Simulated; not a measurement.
# Cu4O4K4, PBE +U: a self-consistent calculation at fixed positions

Program: an electronic-structure code (development build), plane waves with its own PAW datasets. The cell matches entry 1536952 of the Crystallography Open Database, at 1.004 times its volume per atom.

## Input

Lengths are in Å, energies in eV and positions fractional. Keys for the starting density, mixing and convergence are left out.

```yaml
crystal:
  lattice:
    - [-4.68062282, 4.68062282, 2.72327146]
    - [4.68062282, -4.68062282, 2.72327146]
    - [4.68062282, 4.68062282, -2.72327146]
  atoms:
    - { symbol: Cu, position: [0.1398, 0.1398, 0.2796], spin: 1.0 }
    - { symbol: Cu, position: [0.1398, 0.8602, 0.0], spin: 1.0 }
    - { symbol: Cu, position: [0.8602, 0.8602, 0.7204], spin: 1.0 }
    - { symbol: Cu, position: [0.8602, 0.1398, 0.0], spin: 1.0 }
    - { symbol: O, position: [0.0, 0.2788, 0.2788] }
    - { symbol: O, position: [0.2788, 0.0, 0.2788] }
    - { symbol: O, position: [0.0, 0.7212, 0.7212] }
    - { symbol: O, position: [0.7212, 0.0, 0.7212] }
    - { symbol: K, position: [0.5, 0.1866, 0.6866] }
    - { symbol: K, position: [0.1866, 0.5, 0.6866] }
    - { symbol: K, position: [0.5, 0.8134, 0.3134] }
    - { symbol: K, position: [0.8134, 0.5, 0.3134] }
kpoints:
  mp_grid: { grid: [4, 4, 3], shift: [0.0, 0.0, 0.5] }
magnetization:
  spin_polarized: true
scf:
  occupations: { method: cold, width: 0.1054 }
  lower_state_search: "off"
hamiltonian:
  pseudopotentials: { kind: paw }
  xc: pbe
  hubbard:
    projectors: all-electron-ortho-atomic
    sites: [{ species: Cu, l: d, u_eff: 6.4 }]
basis:
  ecutwfc: 420
```

## Result

- Free energy: -34920.1477 eV per cell, -2910.0123 eV per atom (its zero depends on the PAW datasets)
- Energy extrapolated to zero smearing: -34920.1477 eV per cell
- Valence electrons: 136
- k-points at the start of the run: 17
- Spin: collinear, with every site's spin moment under 0.01 μB

Electrons near each atom are the smooth valence density's integral over a sphere (radii in Å: Cu 1.40, O 0.95, K 1.40). The spheres may overlap, only waves up to 11 Å⁻¹ are summed, and the values aren't ionic charges.

| Atom | Electrons |
|---|---|
| Cu 1 | 19.11 |
| Cu 2 | 19.11 |
| Cu 3 | 19.11 |
| Cu 4 | 19.11 |
| O 5 | 5.64 |
| O 6 | 5.64 |
| O 7 | 5.64 |
| O 8 | 5.64 |
| K 9 | 7.85 |
| K 10 | 7.85 |
| K 11 | 7.85 |
| K 12 | 7.85 |

Long-wave Fourier components of the smooth valence density, as the integral over the cell of the density times exp(-iG·r), in electrons:

| h k l | d, Å | Re | Im |
|---|---|---|---|
| 0 0 1 | 6.619 | 12.9 | 0.00 |
| 1 -1 0 | 6.619 | 12.9 | 0.00 |
| 0 1 0 | 4.708 | 43.9 | 0.00 |
| 0 1 -1 | 4.708 | 43.9 | 0.00 |
| 1 0 0 | 4.708 | 43.9 | 0.00 |
| 1 0 -1 | 4.708 | 43.9 | 0.00 |
| 1 -1 1 | 4.681 | -7.70 | 0.00 |
| 1 -1 -1 | 4.681 | -7.70 | 0.00 |
| 2 -1 0 | 3.319 | -5.88 | 0.00 |
| 0 1 1 | 3.319 | -5.88 | 0.00 |
| 0 1 -2 | 3.319 | -5.88 | 0.00 |
| 1 0 1 | 3.319 | -5.88 | 0.00 |
| 1 0 -2 | 3.319 | -5.88 | 0.00 |
| 1 -2 0 | 3.319 | -5.88 | 0.00 |

This state isn't known to be the ground state.
